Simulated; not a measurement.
# Pd2I5Cs2, r2SCAN: a self-consistent calculation at fixed positions

Program: an electronic-structure code (development build), plane waves with its own PAW datasets. The cell is a crystal's, with a point defect. It was generated, and needn't be a real material.

## Input

Lengths are in Å, energies in eV and positions fractional. Keys for the starting density, mixing and convergence are left out.

```yaml
crystal:
  lattice:
    - [-0.023966, 8.202079, -0.046033]
    - [8.459125, -0.023966, -0.230907]
    - [4.386105, 4.122653, -5.998271]
  atoms:
    - { symbol: Pd, position: [0.927057, 0.94558, 0.064623] }
    - { symbol: Pd, position: [0.541707, 0.492314, 0.996352] }
    - { symbol: I, position: [0.224076, 0.215133, 0.017842] }
    - { symbol: I, position: [0.231981, 0.777737, 0.995682] }
    - { symbol: I, position: [0.756916, 0.764539, 0.002216] }
    - { symbol: I, position: [0.842463, 0.271039, 0.950509] }
    - { symbol: I, position: [0.28183, 0.271555, 0.443915] }
    - { symbol: Cs, position: [0.761306, 0.253973, 0.503165] }
    - { symbol: Cs, position: [0.176195, 0.694962, 0.53215] }
kpoints:
  mp_grid: { grid: [3, 3, 3], shift: [0.0, 0.5, 0.5] }
magnetization:
  spin_polarized: false
scf:
  occupations: { method: fermi_dirac }
  lower_state_search: "off"
hamiltonian:
  pseudopotentials: { kind: paw }
  xc: r2scan
basis:
  ecutwfc: 500
```

## Result

- Free energy: -62989.0022 eV per cell, -6998.7780 eV per atom (its zero depends on the PAW datasets)
- Energy extrapolated to zero smearing: -62988.9375 eV per cell
- Valence electrons: 139
- k-points at the start of the run: 14
- Spin: not polarised

Electrons near each atom are the smooth valence density's integral over a sphere (radii in Å: Pd 1.40, I 1.40, Cs 1.40). The spheres may overlap, only waves up to 11 Å⁻¹ are summed, and the values aren't ionic charges.

| Atom | Electrons |
|---|---|
| Pd 1 | 17.22 |
| Pd 2 | 16.99 |
| I 3 | 15.05 |
| I 4 | 15.06 |
| I 5 | 15.14 |
| I 6 | 15.15 |
| I 7 | 15.08 |
| Cs 8 | 6.66 |
| Cs 9 | 6.70 |

Long-wave Fourier components of the smooth valence density, as its integral over the cell times exp(-iG·r), in electrons:

| h k l | d, Å | Re | Im |
|---|---|---|---|
| 0 1 1 | 7.041 | 6.25 | 13.0 |
| 1 0 1 | 6.754 | 3.52 | 19.1 |
| 1 0 0 | 6.681 | 12.5 | -5.11 |
| 0 1 0 | 6.675 | -0.16 | -10.6 |
| 1 -1 0 | 5.903 | 34.6 | -2.35 |
| 1 1 1 | 5.867 | 32.6 | -7.51 |
| 0 0 1 | 5.853 | 61.7 | -6.62 |
| 1 1 2 | 4.245 | 26.0 | -7.14 |
| 0 2 1 | 4.224 | 0.14 | 10.5 |
| 1 -1 -1 | 4.222 | 27.5 | 16.1 |
| 2 0 1 | 4.101 | -0.07 | 6.86 |
| 1 -1 1 | 4.094 | 24.8 | -16.2 |
| 1 1 0 | 4.049 | 17.4 | 2.32 |
| 1 -2 -1 | 3.632 | -10.7 | -2.78 |

This state isn't known to be the ground state.
